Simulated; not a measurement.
# Ca, r2SCAN: a self-consistent calculation at fixed positions

Program: an electronic-structure code (development build), plane waves with its own PAW datasets. The cell is a known structure type with other elements put in, at an estimated volume. It was generated, and needn't be a real material.

## Input

Lengths are in Å, energies in eV and positions fractional. Keys for the starting density, mixing and convergence are left out.

```yaml
crystal:
  lattice:
    - [0.0, 2.609516, 2.609516]
    - [2.609516, 0.0, 2.609516]
    - [2.609516, 2.609516, 0.0]
  atoms:
    - { symbol: Ca, position: [0.0, 0.0, 0.0] }
kpoints:
  mp_grid: { grid: [6, 6, 6], shift: [0.0, 0.0, 0.0] }
magnetization:
  spin_polarized: false
scf:
  occupations: { method: fermi_dirac }
  lower_state_search: "off"
hamiltonian:
  pseudopotentials: { kind: paw }
  xc: r2scan
basis:
  ecutwfc: 500
```

## Result

- Free energy: -1821.5840 eV per cell, -1821.5840 eV per atom (its zero depends on the PAW datasets)
- Energy extrapolated to zero smearing: -1821.5626 eV per cell
- Valence electrons: 10
- k-points at the start of the run: 16
- Spin: not polarised

Electrons near each atom are the smooth valence density's integral over a sphere (radii in Å: Ca 1.40). The spheres may overlap, only waves up to 11 Å⁻¹ are summed, and the values aren't ionic charges.

| Atom | Electrons |
|---|---|
| Ca 1 | 8.39 |

Long-wave Fourier components of the smooth valence density, as its integral over the cell times exp(-iG·r), in electrons:

| h k l | d, Å | Re | Im |
|---|---|---|---|
| 0 0 1 | 3.013 | 5.51 | 0.00 |
| 0 1 0 | 3.013 | 5.51 | 0.00 |
| 1 0 0 | 3.013 | 5.51 | 0.00 |
| 1 1 1 | 3.013 | 5.51 | 0.00 |
| 0 1 1 | 2.610 | 4.99 | 0.00 |
| 1 0 1 | 2.610 | 4.99 | 0.00 |
| 1 1 0 | 2.610 | 4.99 | 0.00 |
| 0 1 -1 | 1.845 | 3.18 | 0.00 |
| 1 0 -1 | 1.845 | 3.18 | 0.00 |
| 1 1 2 | 1.845 | 3.18 | 0.00 |
| 1 2 1 | 1.845 | 3.18 | 0.00 |
| 1 -1 0 | 1.845 | 3.18 | 0.00 |
| 2 1 1 | 1.845 | 3.18 | 0.00 |
| 0 1 2 | 1.574 | 2.27 | 0.00 |

This state isn't known to be the ground state.
